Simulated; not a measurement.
# ErRh3B2Be4O4, PBE: a self-consistent calculation at fixed positions

Program: an electronic-structure code (development build), plane waves with its own PAW datasets. The cell is a stack of two films. It was generated, and needn't be a real material.

## Input

Lengths are in Å, energies in eV and positions fractional. Keys for the starting density, mixing and convergence are left out.

```yaml
crystal:
  lattice:
    - [2.959647, 0.048151, -0.03343]
    - [-0.064173, -4.854605, 0.056099]
    - [-0.117909, -0.11818, 10.202025]
  atoms:
    - { symbol: Er, position: [0.331499, 0.718798, 0.085216] }
    - { symbol: Rh, position: [0.834296, 0.21488, 0.086521] }
    - { symbol: Rh, position: [0.835727, 0.957527, 0.353775] }
    - { symbol: Rh, position: [0.827789, 0.460487, 0.35108] }
    - { symbol: B, position: [0.329792, 0.712868, 0.444306] }
    - { symbol: B, position: [0.340411, 0.217918, 0.256404] }
    - { symbol: Be, position: [0.607507, 0.847031, 0.628492] }
    - { symbol: Be, position: [0.104064, 0.839509, 0.815055] }
    - { symbol: Be, position: [0.119291, 0.344471, 0.690128] }
    - { symbol: Be, position: [0.596593, 0.348032, 0.882338] }
    - { symbol: O, position: [0.607891, 0.463523, 0.63] }
    - { symbol: O, position: [0.12119, 0.468529, 0.814718] }
    - { symbol: O, position: [0.107799, 0.964456, 0.688035] }
    - { symbol: O, position: [0.610257, 0.96857, 0.880271] }
kpoints:
  mp_grid: { grid: [6, 4, 2], shift: [0.0, 0.5, 0.5] }
magnetization:
  spin_polarized: false
scf:
  occupations: { method: fermi_dirac }
  lower_state_search: "off"
hamiltonian:
  pseudopotentials: { kind: paw }
  xc: pbe
basis:
  ecutwfc: 420
```

## Result

- Free energy: -34253.2297 eV per cell, -2446.6593 eV per atom (its zero depends on the PAW datasets)
- Energy extrapolated to zero smearing: -34252.9060 eV per cell
- Valence electrons: 111
- k-points at the start of the run: 24
- Spin: not polarised

Electrons near each atom are the smooth valence density's integral over a sphere (radii in Å: Er 1.40, Rh 1.40, B 1.15, Be 1.31, O 0.95). The spheres may overlap, only waves up to 11 Å⁻¹ are summed, and the values aren't ionic charges.

| Atom | Electrons |
|---|---|
| Er 1 | 20.20 |
| Rh 2 | 16.44 |
| Rh 3 | 16.80 |
| Rh 4 | 16.78 |
| B 5 | 2.92 |
| B 6 | 3.06 |
| Be 7 | 2.86 |
| Be 8 | 4.53 |
| Be 9 | 4.63 |
| Be 10 | 2.96 |
| O 11 | 5.72 |
| O 12 | 5.92 |
| O 13 | 5.93 |
| O 14 | 5.72 |

Long-wave Fourier components of the smooth valence density, as its integral over the cell times exp(-iG·r), in electrons:

| h k l | d, Å | Re | Im |
|---|---|---|---|
| 0 0 1 | 10.198 | 10.2 | -24.1 |
| 0 0 2 | 5.099 | -2.27 | 0.22 |
| 0 1 0 | 4.852 | -0.74 | 4.28 |
| 0 1 1 | 4.420 | 3.57 | 1.63 |
| 0 1 -1 | 4.343 | 1.86 | 1.80 |
| 0 1 2 | 3.555 | 1.85 | 7.52 |
| 0 1 -2 | 3.476 | -1.90 | 1.95 |
| 0 0 3 | 3.399 | 20.8 | -31.9 |
| 1 0 0 | 2.958 | 7.13 | 12.4 |
| 1 0 -1 | 2.858 | -20.0 | -7.78 |
| 1 0 1 | 2.824 | 5.58 | -17.3 |
| 0 1 3 | 2.814 | 7.75 | 0.58 |
| 0 1 -3 | 2.755 | -4.69 | -1.08 |
| 1 0 -2 | 2.584 | 9.50 | -11.8 |

This state isn't known to be the ground state.
